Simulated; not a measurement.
# F12Na2Ti2Cs4, PBE +U: a self-consistent calculation at fixed positions

Program: an electronic-structure code (development build), plane waves with its own PAW datasets. The cell is a slab in vacuum. It was generated, and needn't be a real material.

## Input

Lengths are in Å, energies in eV and positions fractional. Keys for the starting density, mixing and convergence are left out.

```yaml
crystal:
  lattice:
    - [6.24036, 0.0, 0.0]
    - [3.236388, -5.443106, 0.0]
    - [0.0, 0.0, 25.68705471]
  atoms:
    - { symbol: F, position: [0.421226, 0.982142, 0.42095337] }
    - { symbol: F, position: [0.776974, 0.314925, 0.6145314] }
    - { symbol: F, position: [0.993843, 0.40966, 0.42186212] }
    - { symbol: F, position: [0.345472, 0.739332, 0.61646037] }
    - { symbol: F, position: [0.841822, 0.263545, 0.33628107] }
    - { symbol: F, position: [0.189235, 0.597192, 0.53253855] }
    - { symbol: F, position: [0.271072, 0.83639, 0.33907625] }
    - { symbol: F, position: [0.625629, 0.167305, 0.53178211] }
    - { symbol: F, position: [0.26669, 0.269564, 0.33799987] }
    - { symbol: F, position: [0.624789, 0.590965, 0.53227563] }
    - { symbol: F, position: [0.990376, 0.987465, 0.42037647] }
    - { symbol: F, position: [0.351389, 0.306295, 0.61519509] }
    - { symbol: Na, position: [0.802009, 0.789235, 0.47746794] }
    - { symbol: Na, position: [0.157165, 0.121651, 0.66909402] }
    - { symbol: Ti, position: [0.137467, 0.121087, 0.38011309], spin: 1.0 }
    - { symbol: Ti, position: [0.486219, 0.456197, 0.5737779], spin: -1.0 }
    - { symbol: Cs, position: [0.464116, 0.459174, 0.42937976] }
    - { symbol: Cs, position: [0.821254, 0.784807, 0.62270337] }
    - { symbol: Cs, position: [0.796668, 0.790747, 0.33090598] }
    - { symbol: Cs, position: [0.146117, 0.122856, 0.52559187] }
kpoints:
  mp_grid: { grid: [4, 4, 1], shift: [0.5, 0.0, 0.0] }
magnetization:
  spin_polarized: true
scf:
  occupations: { method: fermi_dirac, width: 0.0785 }
hamiltonian:
  pseudopotentials: { kind: paw }
  xc: pbe
  hubbard:
    sites: [{ species: Ti, l: d, u_eff: 3.87 }]
    projectors: all-electron-ortho-atomic
efield:
  axis: 3
  dipole_correction: true
basis:
  ecutwfc: 420
```

## Result

- Free energy: -40375.2317 eV per cell, -2018.7616 eV per atom (its zero depends on the PAW datasets)
- Energy extrapolated to zero smearing: -40375.1893 eV per cell
- Valence electrons: 162
- k-points at the start of the run: 8
- Spin: collinear
- Total spin moment of the cell: about -0.5 μB

Electrons near each atom are the smooth valence density's integral over a sphere (radii in Å: F 0.96, Na 1.40, Ti 1.40, Cs 1.40). The spheres may overlap, only waves up to 11 Å⁻¹ are summed, and the values aren't ionic charges. The spin moments are the program's own, from other spheres that don't overlap.

| Atom | Electrons | Spin moment, μB |
|---|---|---|
| F 1 | 6.77 | 0.00 |
| F 2 | 6.76 | -0.01 |
| F 3 | 6.75 | 0.00 |
| F 4 | 6.75 | -0.01 |
| F 5 | 6.71 | -0.01 |
| F 6 | 6.76 | -0.01 |
| F 7 | 6.73 | -0.01 |
| F 8 | 6.76 | -0.01 |
| F 9 | 6.74 | -0.01 |
| F 10 | 6.78 | 0.00 |
| F 11 | 6.77 | 0.00 |
| F 12 | 6.76 | 0.00 |
| Na 13 | 8.19 | 0.00 |
| Na 14 | 8.16 | 0.00 |
| Ti 15 | 12.43 | 0.37 |
| Ti 16 | 12.46 | -0.66 |
| Cs 17 | 6.71 | 0.00 |
| Cs 18 | 6.69 | 0.00 |
| Cs 19 | 6.69 | 0.00 |
| Cs 20 | 6.72 | 0.00 |

Long-wave Fourier components of the smooth valence density, as its integral over the cell times exp(-iG·r), in electrons:

| h k l | d, Å | Re | Im |
|---|---|---|---|
| 0 0 1 | 25.687 | -125 | -9.98 |
| 0 0 2 | 12.844 | 44.1 | 7.11 |
| 0 0 3 | 8.562 | 23.6 | 7.16 |
| 0 0 4 | 6.422 | -41.5 | -18.4 |
| 1 1 0 | 5.463 | 7.42 | -14.4 |
| 0 1 0 | 5.443 | 2.98 | -15.1 |
| 1 0 0 | 5.364 | 1.47 | -13.3 |
| 1 1 1 | 5.344 | -15.1 | 14.3 |
| 1 1 -1 | 5.344 | 0.33 | -0.67 |
| 0 1 1 | 5.325 | 1.04 | -2.55 |
| 0 1 -1 | 5.325 | 2.61 | 21.4 |
| 1 0 1 | 5.251 | 0.77 | -5.35 |
| 1 0 -1 | 5.251 | 4.39 | 20.2 |
| 0 0 5 | 5.137 | 19.7 | 15.4 |

This state isn't known to be the ground state.
